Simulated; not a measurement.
# Zr2Ca2Si4P13, PBE: a self-consistent calculation at fixed positions

Program: an electronic-structure code (development build), plane waves with its own PAW datasets. The cell is a crystal's, with a point defect. It was generated, and needn't be a real material.

## Input

Lengths are in Å, energies in eV and positions fractional. Keys for the starting density, mixing and convergence are left out.

```yaml
crystal:
  lattice:
    - [3.759966, 4.959199, 0.062629]
    - [2.662472, -4.848916, 4.927831]
    - [4.820977, -5.040613, -5.17185]
  atoms:
    - { symbol: Zr, position: [0.311119, 0.5743, 0.094078] }
    - { symbol: Zr, position: [0.300472, 0.08426, 0.588263] }
    - { symbol: Ca, position: [0.705042, 0.889814, 0.396536] }
    - { symbol: Ca, position: [0.708789, 0.393752, 0.896] }
    - { symbol: Si, position: [0.188884, 0.570756, 0.650235] }
    - { symbol: Si, position: [0.196932, 0.059754, 0.153473] }
    - { symbol: Si, position: [0.784604, 0.951176, 0.853904] }
    - { symbol: Si, position: [0.773022, 0.429117, 0.355558] }
    - { symbol: P, position: [0.947828, 0.522871, 0.537614] }
    - { symbol: P, position: [0.939691, 0.037884, 0.022644] }
    - { symbol: P, position: [0.37327, 0.797071, 0.577832] }
    - { symbol: P, position: [0.375902, 0.295956, 0.07509] }
    - { symbol: P, position: [0.631655, 0.203915, 0.41864] }
    - { symbol: P, position: [0.337308, 0.891074, 0.142512] }
    - { symbol: P, position: [0.342286, 0.381235, 0.646085] }
    - { symbol: P, position: [0.958817, 0.965122, 0.704954] }
    - { symbol: P, position: [0.969503, 0.455657, 0.206255] }
    - { symbol: P, position: [0.121036, 0.560435, 0.845292] }
    - { symbol: P, position: [0.10934, 0.053926, 0.356872] }
    - { symbol: P, position: [0.587797, 0.580536, 0.295175] }
    - { symbol: P, position: [0.591923, 0.082032, 0.796481] }
kpoints:
  mp_grid: { grid: [3, 3, 2], shift: [0.5, 0.5, 0.5] }
magnetization:
  spin_polarized: false
scf:
  occupations: { method: fermi_dirac }
  lower_state_search: "off"
hamiltonian:
  pseudopotentials: { kind: paw }
  xc: pbe
basis:
  ecutwfc: 420
```

## Result

- Free energy: -24326.9288 eV per cell, -1158.4252 eV per atom (its zero depends on the PAW datasets)
- Energy extrapolated to zero smearing: -24326.7447 eV per cell
- Valence electrons: 125
- k-points at the start of the run: 9
- Spin: not polarised

Electrons near each atom are the smooth valence density's integral over a sphere (radii in Å: Zr 1.40, Ca 1.40, Si 1.40, P 1.39). The spheres may overlap, only waves up to 11 Å⁻¹ are summed, and the values aren't ionic charges.

| Atom | Electrons |
|---|---|
| Zr 1 | 10.88 |
| Zr 2 | 11.03 |
| Ca 3 | 8.87 |
| Ca 4 | 8.73 |
| Si 5 | 6.46 |
| Si 6 | 6.13 |
| Si 7 | 5.70 |
| Si 8 | 6.30 |
| P 9 | 5.48 |
| P 10 | 5.47 |
| P 11 | 5.17 |
| P 12 | 5.17 |
| P 13 | 5.22 |
| P 14 | 5.06 |
| P 15 | 4.94 |
| P 16 | 5.09 |
| P 17 | 5.00 |
| P 18 | 5.22 |
| P 19 | 5.20 |
| P 20 | 5.25 |
| P 21 | 5.26 |

Long-wave Fourier components of the smooth valence density, as its integral over the cell times exp(-iG·r), in electrons:

| h k l | d, Å | Re | Im |
|---|---|---|---|
| 0 0 1 | 8.506 | -4.34 | -1.83 |
| 0 1 0 | 6.990 | 1.28 | -5.37 |
| 1 0 0 | 5.921 | -6.10 | -8.08 |
| 0 1 1 | 5.854 | -8.59 | 1.64 |
| 1 -1 0 | 5.312 | -2.78 | -0.86 |
| 1 0 -1 | 5.062 | 0.56 | -4.06 |
| 0 1 -1 | 5.038 | -19.8 | -5.49 |
| 1 -1 -1 | 4.949 | -7.77 | 12.1 |
| 1 0 1 | 4.679 | 2.56 | 0.28 |
| 0 0 2 | 4.253 | 5.06 | -5.63 |
| 1 -1 1 | 4.163 | 4.86 | 0.43 |
| 1 1 0 | 3.998 | 2.18 | 2.56 |
| 0 1 2 | 3.906 | 3.56 | -0.48 |
| 1 -1 -2 | 3.680 | -1.43 | 1.16 |

This state isn't known to be the ground state.
